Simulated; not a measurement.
# Si4Zn4Ba2, a composed functional: a self-consistent calculation at fixed positions

Program: an electronic-structure code (development build), plane waves with its own PAW datasets. The cell is a known structure type with other elements put in, at an estimated volume, with no exact symmetry. It was generated, and needn't be a real material.

## Input

Lengths are in Å, energies in eV and positions fractional. Keys for the starting density, mixing and convergence are left out.

```yaml
crystal:
  lattice:
    - [4.44194665, -0.02132586, 0.01738521]
    - [-0.02132586, 4.40918016, 0.00656474]
    - [0.04199746, 0.01585893, 10.71667111]
  atoms:
    - { symbol: Si, position: [0.99527, 0.475753, 0.869513] }
    - { symbol: Si, position: [0.491166, 0.989742, 0.148992] }
    - { symbol: Zn, position: [0.018349, 0.541381, 0.618729] }
    - { symbol: Zn, position: [0.517938, 0.994032, 0.367846] }
    - { symbol: Ba, position: [0.96589, 0.503183, 0.253484] }
    - { symbol: Ba, position: [0.476278, 0.995295, 0.750147] }
    - { symbol: Si, position: [0.996594, 0.982065, 0.484499] }
    - { symbol: Si, position: [0.518181, 0.539723, 0.506323] }
    - { symbol: Zn, position: [0.003298, 0.987495, 0.994371] }
    - { symbol: Zn, position: [0.525666, 0.481359, 0.98581] }
kpoints:
  mp_grid: { grid: [4, 4, 2], shift: [0.0, 0.0, 0.0] }
magnetization:
  spin_polarized: false
scf:
  occupations: { method: fermi_dirac }
  lower_state_search: "off"
hamiltonian:
  pseudopotentials: { kind: paw }
  xc: { exchange: r2scan, correlation: pbe }
basis:
  ecutwfc: 500
```

## Result

- Free energy: -27786.8180 eV per cell, -2778.6818 eV per atom (its zero depends on the PAW datasets)
- Energy extrapolated to zero smearing: -27786.7957 eV per cell
- Valence electrons: 84
- k-points at the start of the run: 20
- Spin: not polarised

Electrons near each atom are the smooth valence density's integral over a sphere (radii in Å: Si 1.40, Zn 1.40, Ba 1.40). The spheres may overlap, only waves up to 11 Å⁻¹ are summed, and the values aren't ionic charges.

| Atom | Electrons |
|---|---|
| Si 1 | 3.36 |
| Si 2 | 3.24 |
| Zn 3 | 11.41 |
| Zn 4 | 11.53 |
| Ba 5 | 7.45 |
| Ba 6 | 7.41 |
| Si 7 | 3.23 |
| Si 8 | 3.22 |
| Zn 9 | 11.22 |
| Zn 10 | 11.24 |

Long-wave Fourier components of the smooth valence density, as its integral over the cell times exp(-iG·r), in electrons:

| h k l | d, Å | Re | Im |
|---|---|---|---|
| 0 0 1 | 10.716 | 4.03 | 0.25 |
| 0 0 2 | 5.358 | 11.4 | 3.32 |
| 1 0 0 | 4.442 | 0.10 | 2.00 |
| 0 1 0 | 4.409 | 0.41 | 3.45 |
| 1 0 1 | 4.115 | 2.90 | 6.76 |
| 1 0 -1 | 4.092 | -3.60 | -4.57 |
| 0 1 1 | 4.082 | -0.73 | -10.2 |
| 0 1 -1 | 4.073 | 1.39 | 3.63 |
| 0 0 3 | 3.572 | 25.4 | 5.32 |
| 1 0 2 | 3.433 | -0.34 | -14.2 |
| 0 1 2 | 3.410 | 0.79 | 14.1 |
| 1 0 -2 | 3.406 | 4.58 | 16.2 |
| 0 1 -2 | 3.400 | -4.10 | -13.9 |
| 1 -1 0 | 3.144 | -7.33 | -4.25 |

This state isn't known to be the ground state.
